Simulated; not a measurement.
# TmSi2Ru2, RPBE: a self-consistent calculation at fixed positions

Program: an electronic-structure code (development build), plane waves with its own PAW datasets. The cell is strained, with displaced atoms. It was generated, and needn't be a real material.

## Input

Lengths are in Å, energies in eV and positions fractional. Keys for the starting density, mixing and convergence are left out.

```yaml
crystal:
  lattice:
    - [-0.030661, 4.026694, 0.051071]
    - [4.0894, -0.030661, 0.089884]
    - [1.926643, 1.939649, -4.599777]
  atoms:
    - { symbol: Tm, position: [0.010381, 0.029334, 0.007474] }
    - { symbol: Si, position: [0.370084, 0.355989, 0.281398] }
    - { symbol: Si, position: [0.611251, 0.617435, 0.74177] }
    - { symbol: Ru, position: [0.763385, 0.260518, 0.487611] }
    - { symbol: Ru, position: [0.242116, 0.742086, 0.507329] }
kpoints:
  mp_grid: { grid: [5, 5, 4], shift: [0.0, 0.5, 0.5] }
magnetization:
  spin_polarized: false
scf:
  occupations: { method: methfessel_paxton, width: 0.0337 }
  lower_state_search: "off"
hamiltonian:
  pseudopotentials: { kind: paw }
  xc: rpbe
basis:
  ecutwfc: 420
```

## Result

- Free energy: -25975.7498 eV per cell, -5195.1500 eV per atom (its zero depends on the PAW datasets)
- Energy extrapolated to zero smearing: -25975.7502 eV per cell
- Valence electrons: 63
- k-points at the start of the run: 50
- Spin: not polarised

Electrons near each atom are the smooth valence density's integral over a sphere (radii in Å: Tm 1.40, Si 1.40, Ru 1.40). The spheres may overlap, only waves up to 11 Å⁻¹ are summed, and the values aren't ionic charges.

| Atom | Electrons |
|---|---|
| Tm 1 | 20.94 |
| Si 2 | 4.46 |
| Si 3 | 4.23 |
| Ru 4 | 15.78 |
| Ru 5 | 15.77 |

Long-wave Fourier components of the smooth valence density, as the integral over the cell of the density times exp(-iG·r), in electrons:

| h k l | d, Å | Re | Im |
|---|---|---|---|
| 0 0 1 | 4.666 | -7.22 | -1.28 |
| 0 1 0 | 3.805 | 13.6 | -3.49 |
| 1 0 0 | 3.731 | 16.5 | -1.34 |
| 0 1 1 | 3.683 | 14.7 | -4.06 |
| 1 0 1 | 3.662 | 15.2 | -1.93 |
| 1 -1 0 | 2.891 | -1.46 | 1.96 |
| 1 1 1 | 2.845 | -1.95 | -4.15 |
| 0 1 -1 | 2.530 | 17.0 | -1.83 |
| 1 0 -1 | 2.492 | 12.8 | -0.09 |
| 1 1 0 | 2.484 | 29.2 | -3.84 |
| 1 -1 1 | 2.472 | 29.3 | 1.12 |
| 1 -1 -1 | 2.443 | 28.9 | 1.89 |
| 1 0 2 | 2.431 | 13.5 | -2.25 |
| 0 1 2 | 2.424 | 15.0 | -3.78 |

This state isn't known to be the ground state. Spin polarisation was switched off, and a magnetic state may lie much lower.
